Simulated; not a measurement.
# ScS2Cr, a composed functional: a self-consistent calculation at fixed positions

Program: an electronic-structure code (development build), plane waves with its own PAW datasets. The cell is a known structure type with other elements put in, at an estimated volume. It was generated, and needn't be a real material.

## Input

Lengths are in Å, energies in eV and positions fractional. Keys for the starting density, mixing and convergence are left out.

```yaml
crystal:
  lattice:
    - [1.82625379, 3.16315852, 0.0]
    - [-1.82625379, 3.16315852, 0.0]
    - [-1.82625379, 1.05438222, 6.47049829]
  atoms:
    - { symbol: Sc, position: [0.5, 0.0, 0.5] }
    - { symbol: S, position: [0.1052, 0.7896, 0.3156] }
    - { symbol: S, position: [0.8948, 0.2104, 0.6844] }
    - { symbol: Cr, position: [0.0, 0.0, 0.0] }
kpoints:
  mp_grid: { grid: [6, 6, 3], shift: [0.0, 0.0, 0.5] }
magnetization:
  spin_polarized: false
scf:
  occupations: { method: fermi_dirac }
  lower_state_search: "off"
hamiltonian:
  pseudopotentials: { kind: paw }
  xc: { exchange: { rpbe: 0.7, b88: 0.3 }, correlation: pbesol }
basis:
  ecutwfc: 420
```

## Result

- Free energy: -7348.1168 eV per cell, -1837.0292 eV per atom (its zero depends on the PAW datasets)
- Energy extrapolated to zero smearing: -7347.9841 eV per cell
- Valence electrons: 37
- k-points at the start of the run: 34
- Spin: not polarised

Electrons near each atom are the smooth valence density's integral over a sphere (radii in Å: Sc 1.40, S 1.32, Cr 1.40). The spheres may overlap, only waves up to 11 Å⁻¹ are summed, and the values aren't ionic charges.

| Atom | Electrons |
|---|---|
| Sc 1 | 10.05 |
| S 2 | 5.82 |
| S 3 | 5.82 |
| Cr 4 | 13.62 |

Long-wave Fourier components of the smooth valence density, as its integral over the cell times exp(-iG·r), in electrons:

| h k l | d, Å | Re | Im |
|---|---|---|---|
| 0 0 1 | 6.471 | -0.87 | 0.00 |
| 0 0 2 | 3.235 | 12.4 | 0.00 |
| 0 1 1 | 3.122 | 7.58 | 0.00 |
| 1 1 0 | 3.122 | 7.58 | 0.00 |
| 1 0 0 | 3.122 | 7.58 | 0.00 |
| 0 1 0 | 3.007 | 17.0 | 0.00 |
| 1 1 1 | 3.007 | 17.0 | 0.00 |
| 1 0 -1 | 3.007 | 17.0 | 0.00 |
| 0 1 2 | 2.650 | 10.5 | 0.00 |
| 1 0 1 | 2.650 | 10.5 | 0.00 |
| 1 1 -1 | 2.650 | 10.5 | 0.00 |
| 0 1 -1 | 2.452 | -0.69 | 0.00 |
| 1 1 2 | 2.452 | -0.68 | 0.00 |
| 1 0 -2 | 2.452 | -0.68 | 0.00 |

This state isn't known to be the ground state.
